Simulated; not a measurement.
# Cd2Gd4, r2SCAN +U: a self-consistent calculation at fixed positions

Program: an electronic-structure code (development build), plane waves with its own PAW datasets. The cell is a known structure type with other elements put in, then strained and with its atoms displaced. It was generated, and needn't be a real material.

## Input

Lengths are in Å, energies in eV and positions fractional. Keys for the starting density, mixing and convergence are left out.

```yaml
crystal:
  lattice:
    - [5.542757, 0.182422, -0.032335]
    - [-2.613396, 4.656665, -0.000284]
    - [-0.040358, -0.02371, 6.747749]
  atoms:
    - { symbol: Cd, position: [0.336892, 0.665381, 0.280379] }
    - { symbol: Cd, position: [0.636844, 0.320771, 0.750323] }
    - { symbol: Gd, position: [0.360327, 0.686453, 0.767704] }
    - { symbol: Gd, position: [0.64671, 0.332729, 0.241586] }
    - { symbol: Gd, position: [0.97927, 0.98285, 0.006289] }
    - { symbol: Gd, position: [0.983912, 0.013696, 0.479631] }
kpoints:
  mp_grid: { grid: [4, 4, 3], shift: [0.5, 0.0, 0.5] }
magnetization:
  spin_polarized: false
scf:
  occupations: { method: fermi_dirac }
hamiltonian:
  pseudopotentials: { kind: paw }
  xc: r2scan
  hubbard:
    projectors: all-electron-ortho-atomic
    sites: [{ species: Gd, l: f, u: 3.88, j: 0.73 }]
basis:
  ecutwfc: 500
```

## Result

- Free energy: -53893.1271 eV per cell, -8982.1879 eV per atom (its zero depends on the PAW datasets)
- Energy extrapolated to zero smearing: -53893.0220 eV per cell
- Valence electrons: 112
- k-points at the start of the run: 24
- Spin: not polarised

Electrons near each atom are the smooth valence density's integral over a sphere (radii in Å: Cd 1.40, Gd 1.40). The spheres may overlap, only waves up to 11 Å⁻¹ are summed, and the values aren't ionic charges.

| Atom | Electrons |
|---|---|
| Cd 1 | 18.85 |
| Cd 2 | 18.84 |
| Gd 3 | 15.93 |
| Gd 4 | 15.94 |
| Gd 5 | 15.94 |
| Gd 6 | 15.93 |

Eigenvalues of the Hubbard occupation matrices (for one spin):

- Gd 3 4f: 0.00 0.00 0.00 0.98 0.98 0.98 0.98
- Gd 4 4f: 0.00 0.00 0.00 0.98 0.98 0.98 0.98
- Gd 5 4f: 0.00 0.00 0.00 0.97 0.97 0.98 0.99
- Gd 6 4f: 0.00 0.00 0.00 0.97 0.97 0.98 0.98

Long-wave Fourier components of the smooth valence density, as its integral over the cell times exp(-iG·r), in electrons:

| h k l | d, Å | Re | Im |
|---|---|---|---|
| 0 0 1 | 6.747 | -0.75 | -2.40 |
| 1 0 0 | 4.923 | -9.44 | 2.04 |
| 0 1 0 | 4.740 | -0.27 | 0.37 |
| 1 -1 0 | 4.647 | 1.08 | 1.90 |
| 1 0 -1 | 4.003 | 5.14 | 7.24 |
| 1 0 1 | 3.951 | -4.64 | -2.38 |
| 0 1 -1 | 3.890 | -3.95 | 0.21 |
| 0 1 1 | 3.867 | 5.30 | 0.90 |
| 1 -1 -1 | 3.839 | -4.49 | -2.08 |
| 1 -1 1 | 3.816 | 6.06 | -5.98 |
| 0 0 2 | 3.374 | -28.2 | 8.81 |
| 1 1 0 | 2.826 | 64.7 | 4.12 |
| 1 0 -2 | 2.800 | 39.8 | 3.83 |
| 2 -1 0 | 2.767 | 63.2 | 7.65 |

This state isn't known to be the ground state.
